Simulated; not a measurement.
# LuO, Hartree-Fock: a self-consistent calculation at fixed positions

Program: an electronic-structure code (development build), plane waves with its own PAW datasets. The cell is a known structure type with other elements put in, at an estimated volume. It was generated, and needn't be a real material.

## Input

Lengths are in Å, energies in eV and positions fractional. Keys for the starting density, mixing and convergence are left out.

```yaml
crystal:
  lattice:
    - [0.0, 2.448086, 2.448086]
    - [2.448086, 0.0, 2.448086]
    - [2.448086, 2.448086, 0.0]
  atoms:
    - { symbol: Lu, position: [0.0, 0.0, 0.0] }
    - { symbol: O, position: [0.5, 0.5, 0.5] }
kpoints:
  mp_grid: { grid: [4, 4, 4], shift: [0, 0, 0] }
magnetization:
  spin_polarized: false
scf:
  occupations: { method: fermi_dirac, width: 0.0363 }
hamiltonian:
  pseudopotentials: { kind: paw }
  xc: hf
basis:
  ecutwfc: 420
```

## Result

The hybrid ran on the mesh above. Its free energy and density were then corrected to a 6×6×6 mesh, by adding the change that a PBE run showed between the two meshes.

- Free energy: -15169.6738 eV per cell, -7584.8369 eV per atom (its zero depends on the PAW datasets)
- Valence electrons: 31
- k-points at the start of the run: 8
- Spin: not polarised

Electrons near each atom are the smooth valence density's integral over a sphere (radii in Å: Lu 1.40, O 0.95). The spheres may overlap, only waves up to 11 Å⁻¹ are summed, and the values aren't ionic charges.

| Atom | Electrons |
|---|---|
| Lu 1 | 22.80 |
| O 2 | 5.78 |

Long-wave Fourier components of the smooth valence density, as the integral over the cell of the density times exp(-iG·r), in electrons:

| h k l | d, Å | Re | Im |
|---|---|---|---|
| 0 0 1 | 2.827 | 12.2 | 0.00 |
| 0 1 0 | 2.827 | 12.2 | 0.00 |
| 1 0 0 | 2.827 | 12.2 | 0.00 |
| 1 1 1 | 2.827 | 12.2 | 0.00 |
| 0 1 1 | 2.448 | 18.9 | 0.00 |
| 1 0 1 | 2.448 | 18.9 | 0.00 |
| 1 1 0 | 2.448 | 18.9 | 0.00 |
| 1 2 1 | 1.731 | 13.0 | 0.00 |
| 2 1 1 | 1.731 | 13.0 | 0.00 |
| 0 1 -1 | 1.731 | 13.0 | 0.00 |
| 1 0 -1 | 1.731 | 13.0 | 0.00 |
| 1 1 2 | 1.731 | 13.0 | 0.00 |
| 1 -1 0 | 1.731 | 13.0 | 0.00 |
| 1 1 -1 | 1.476 | 6.67 | 0.00 |

This state isn't known to be the ground state.
